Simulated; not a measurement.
# Rb4Ga4H8, PBE: a self-consistent calculation at fixed positions

Program: an electronic-structure code (development build), plane waves with its own PAW datasets. The cell is strained, with displaced atoms. It was generated, and needn't be a real material.

## Input

Lengths are in Å, energies in eV and positions fractional. Keys for the starting density, mixing and convergence are left out.

```yaml
crystal:
  lattice:
    - [7.381355, 0.029793, -0.019574]
    - [0.017922, 4.443819, -0.00096]
    - [-0.025071, -0.002044, 9.581431]
  atoms:
    - { symbol: Rb, position: [0.38612, 0.259538, 0.1714] }
    - { symbol: Rb, position: [0.125846, 0.720801, 0.673331] }
    - { symbol: Rb, position: [0.873742, 0.249962, 0.322209] }
    - { symbol: Rb, position: [0.619366, 0.746568, 0.829422] }
    - { symbol: Ga, position: [0.449637, 0.24079, 0.534986] }
    - { symbol: Ga, position: [0.069598, 0.740014, 0.041236] }
    - { symbol: Ga, position: [0.933597, 0.246039, 0.9692] }
    - { symbol: Ga, position: [0.565723, 0.741389, 0.46539] }
    - { symbol: H, position: [0.217706, 0.260664, 0.483019] }
    - { symbol: H, position: [0.274285, 0.75603, 0.978269] }
    - { symbol: H, position: [0.724789, 0.248357, 0.025544] }
    - { symbol: H, position: [0.773438, 0.751524, 0.518228] }
    - { symbol: H, position: [0.11139, 0.756015, 0.202307] }
    - { symbol: H, position: [0.396226, 0.257237, 0.7074] }
    - { symbol: H, position: [0.615392, 0.748988, 0.28963] }
    - { symbol: H, position: [0.898998, 0.245221, 0.793208] }
kpoints:
  mp_grid: { grid: [3, 4, 2], shift: [0.0, 0.0, 0.0] }
magnetization:
  spin_polarized: false
scf:
  occupations: { method: fermi_dirac, width: 0.1333 }
  lower_state_search: "off"
hamiltonian:
  pseudopotentials: { kind: paw }
  xc: pbe
basis:
  ecutwfc: 420
```

## Result

- Free energy: -28331.5969 eV per cell, -1770.7248 eV per atom (its zero depends on the PAW datasets)
- Energy extrapolated to zero smearing: -28331.5947 eV per cell
- Valence electrons: 96
- k-points at the start of the run: 14
- Spin: not polarised

Electrons near each atom are the smooth valence density's integral over a sphere (radii in Å: Rb 1.40, Ga 1.40, H 0.66). The spheres may overlap, only waves up to 11 Å⁻¹ are summed, and the values aren't ionic charges.

| Atom | Electrons |
|---|---|
| Rb 1 | 7.46 |
| Rb 2 | 7.46 |
| Rb 3 | 7.46 |
| Rb 4 | 7.46 |
| Ga 5 | 12.25 |
| Ga 6 | 12.41 |
| Ga 7 | 12.30 |
| Ga 8 | 12.35 |
| H 9 | 0.64 |
| H 10 | 0.67 |
| H 11 | 0.68 |
| H 12 | 0.68 |
| H 13 | 0.69 |
| H 14 | 0.65 |
| H 15 | 0.65 |
| H 16 | 0.65 |

Long-wave Fourier components of the smooth valence density, as its integral over the cell times exp(-iG·r), in electrons:

| h k l | d, Å | Re | Im |
|---|---|---|---|
| 0 0 1 | 9.581 | 0.41 | -0.90 |
| 1 0 0 | 7.381 | -1.07 | 1.08 |
| 1 0 -1 | 5.862 | 32.4 | -0.32 |
| 1 0 1 | 5.832 | 33.2 | -1.61 |
| 0 0 2 | 4.791 | 26.1 | -1.65 |
| 0 1 0 | 4.444 | -1.95 | -0.11 |
| 0 1 -1 | 4.032 | 7.67 | 0.08 |
| 0 1 1 | 4.031 | -7.73 | -0.47 |
| 1 0 -2 | 4.028 | 19.3 | 1.56 |
| 1 0 2 | 4.009 | -20.5 | -0.26 |
| 1 1 0 | 3.821 | 0.87 | 1.12 |
| 1 -1 0 | 3.793 | -2.24 | 0.59 |
| 2 0 0 | 3.691 | 26.7 | -1.92 |
| 1 1 -1 | 3.553 | 12.4 | 0.94 |

This state isn't known to be the ground state.
